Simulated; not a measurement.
# Mg8O8, PBE +U: a self-consistent calculation at fixed positions

Program: an electronic-structure code (development build), plane waves with its own PAW datasets. The cell is a crystal's, with a point defect. It was generated, and needn't be a real material.

## Input

Lengths are in Å, energies in eV and positions fractional. Keys for the starting density, mixing and convergence are left out.

```yaml
crystal:
  lattice:
    - [0.0, 4.20264262, 4.20264262]
    - [4.20264262, 0.0, 4.20264262]
    - [4.20264262, 4.20264262, 0.0]
  atoms:
    - { symbol: Mg, position: [0.0, 0.0, 0.0] }
    - { symbol: Mg, position: [0.011688624, 0.011688624, 0.488311376] }
    - { symbol: Mg, position: [0.011688624, 0.488311376, 0.011688624] }
    - { symbol: Mg, position: [0.011688624, 0.488311376, 0.488311376] }
    - { symbol: Mg, position: [0.488311376, 0.011688624, 0.011688624] }
    - { symbol: Mg, position: [0.488311376, 0.011688624, 0.488311376] }
    - { symbol: Mg, position: [0.488311376, 0.488311376, 0.011688624] }
    - { symbol: Mg, position: [0.5, 0.5, 0.5] }
    - { symbol: O, position: [0.25, 0.25, 0.25] }
    - { symbol: O, position: [0.25, 0.25, 0.75] }
    - { symbol: O, position: [0.25, 0.75, 0.25] }
    - { symbol: O, position: [0.25, 0.75, 0.75] }
    - { symbol: O, position: [0.75, 0.25, 0.25] }
    - { symbol: O, position: [0.75, 0.25, 0.75] }
    - { symbol: O, position: [0.75, 0.75, 0.25] }
    - { symbol: O, position: [0.75, 0.75, 0.75], spin: 1.0 }
kpoints:
  mp_grid: { grid: [4, 4, 4], shift: [0.0, 0.0, 0.0] }
magnetization:
  spin_polarized: true
scf:
  occupations: { method: fermi_dirac }
hamiltonian:
  pseudopotentials: { kind: paw }
  xc: pbe
  hubbard:
    projectors: all-electron-ortho-atomic
    sites: [{ species: O, l: p, u_eff: 6.87 }]
basis:
  ecutwfc: 420
total_charge: 1
```

## Result

- Free energy: -19948.6622 eV per cell, -1246.7914 eV per atom (its zero depends on the PAW datasets)
- Energy extrapolated to zero smearing: -19948.6622 eV per cell
- Valence electrons: 127
- k-points at the start of the run: 36 (the crystal's symmetry wasn't imposed)
- Spin: collinear
- Total spin moment of the cell: about 1.0 μB

Electrons near each atom are the smooth valence density's integral over a sphere (radii in Å: Mg 1.40, O 0.95). The spheres may overlap, only waves up to 11 Å⁻¹ are summed, and the values aren't ionic charges. The spin moments are the program's own, from other spheres that don't overlap.

| Atom | Electrons | Spin moment, μB |
|---|---|---|
| Mg 1 | 9.69 | 0.00 |
| Mg 2 | 9.70 | 0.00 |
| Mg 3 | 9.70 | 0.00 |
| Mg 4 | 9.67 | 0.00 |
| Mg 5 | 9.67 | 0.00 |
| Mg 6 | 9.70 | 0.00 |
| Mg 7 | 9.70 | 0.00 |
| Mg 8 | 9.69 | 0.00 |
| O 9 | 5.94 | 0.00 |
| O 10 | 5.85 | 0.02 |
| O 11 | 5.85 | 0.02 |
| O 12 | 5.86 | 0.00 |
| O 13 | 5.86 | 0.00 |
| O 14 | 5.85 | 0.02 |
| O 15 | 5.85 | 0.02 |
| O 16 | 5.53 | 0.81 |

Long-wave Fourier components of the smooth valence density, as its integral over the cell times exp(-iG·r), in electrons:

| h k l | d, Å | Re | Im |
|---|---|---|---|
| 0 0 1 | 4.853 | 0.00 | -3.99 |
| 0 1 0 | 4.853 | 0.00 | -3.99 |
| 1 0 0 | 4.853 | 0.00 | -3.99 |
| 1 1 1 | 4.853 | 0.00 | 3.99 |
| 0 1 1 | 4.203 | 0.09 | 0.00 |
| 1 0 1 | 4.203 | 0.29 | 0.00 |
| 1 1 0 | 4.203 | 0.29 | 0.00 |
| 0 1 -1 | 2.972 | -0.03 | 0.00 |
| 1 0 -1 | 2.972 | 0.10 | 0.00 |
| 1 1 2 | 2.972 | 0.10 | 0.00 |
| 1 2 1 | 2.972 | 0.10 | 0.00 |
| 1 -1 0 | 2.972 | 0.10 | 0.00 |
| 2 1 1 | 2.972 | -0.02 | 0.00 |
| 1 2 2 | 2.534 | 0.00 | 0.90 |

This state isn't known to be the ground state.
